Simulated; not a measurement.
# Ir4Si4Nb4, a composed functional: a self-consistent calculation at fixed positions

Program: an electronic-structure code (development build), plane waves with its own PAW datasets. The cell is a known structure type with other elements put in, then strained and with its atoms displaced. It was generated, and needn't be a real material.

## Input

Lengths are in Å, energies in eV and positions fractional. Keys for the starting density, mixing and convergence are left out.

```yaml
crystal:
  lattice:
    - [6.510783, -0.032517, -0.140193]
    - [-0.019089, 3.68279, -0.008437]
    - [-0.160136, -0.016416, 7.371261]
  atoms:
    - { symbol: Ir, position: [0.138678, 0.279114, 0.540091] }
    - { symbol: Ir, position: [0.388524, 0.766263, 0.043016] }
    - { symbol: Ir, position: [0.648974, 0.302713, 0.940669] }
    - { symbol: Ir, position: [0.877054, 0.794779, 0.419083] }
    - { symbol: Si, position: [0.765747, 0.314694, 0.64984] }
    - { symbol: Si, position: [0.734893, 0.689493, 0.119482] }
    - { symbol: Si, position: [0.274341, 0.228891, 0.860518] }
    - { symbol: Si, position: [0.241194, 0.767942, 0.403348] }
    - { symbol: Nb, position: [0.998111, 0.29484, 0.173038] }
    - { symbol: Nb, position: [0.483924, 0.685805, 0.672947] }
    - { symbol: Nb, position: [0.556575, 0.271358, 0.316781] }
    - { symbol: Nb, position: [0.948733, 0.74176, 0.839018] }
kpoints:
  mp_grid: { grid: [3, 5, 3], shift: [0.5, 0.5, 0.0] }
magnetization:
  spin_polarized: false
scf:
  occupations: { method: fermi_dirac }
  lower_state_search: "off"
hamiltonian:
  pseudopotentials: { kind: paw }
  xc: { exchange: { rpw86: 0.17, slater: 0.83 }, correlation: pbe }
basis:
  ecutwfc: 420
```

## Result

- Free energy: -66734.6708 eV per cell, -5561.2226 eV per atom (its zero depends on the PAW datasets)
- Energy extrapolated to zero smearing: -66734.6029 eV per cell
- Valence electrons: 136
- k-points at the start of the run: 23
- Spin: not polarised

Electrons near each atom are the smooth valence density's integral over a sphere (radii in Å: Ir 1.40, Si 1.40, Nb 1.40). The spheres may overlap, only waves up to 11 Å⁻¹ are summed, and the values aren't ionic charges.

| Atom | Electrons |
|---|---|
| Ir 1 | 16.53 |
| Ir 2 | 16.37 |
| Ir 3 | 16.87 |
| Ir 4 | 16.40 |
| Si 5 | 4.30 |
| Si 6 | 5.44 |
| Si 7 | 4.08 |
| Si 8 | 4.45 |
| Nb 9 | 11.52 |
| Nb 10 | 11.62 |
| Nb 11 | 11.38 |
| Nb 12 | 11.51 |

Long-wave Fourier components of the smooth valence density, as the integral over the cell of the density times exp(-iG·r), in electrons:

| h k l | d, Å | Re | Im |
|---|---|---|---|
| 0 0 1 | 7.366 | 2.12 | -1.88 |
| 1 0 0 | 6.506 | -0.06 | 7.86 |
| 1 0 -1 | 4.984 | -20.2 | 9.15 |
| 1 0 1 | 4.775 | -14.8 | 1.36 |
| 0 0 2 | 3.683 | 16.8 | 6.13 |
| 0 1 0 | 3.683 | -9.68 | 0.16 |
| 0 1 -1 | 3.300 | 5.00 | 6.06 |
| 0 1 1 | 3.288 | -9.84 | -1.58 |
| 1 0 -2 | 3.266 | 19.0 | -10.1 |
| 2 0 0 | 3.253 | 17.7 | 2.08 |
| 1 -1 0 | 3.219 | 2.74 | -0.11 |
| 1 1 0 | 3.191 | 4.20 | -3.08 |
| 1 0 2 | 3.147 | -18.9 | -1.59 |
| 2 0 -1 | 3.025 | -2.98 | 7.63 |

This state isn't known to be the ground state.
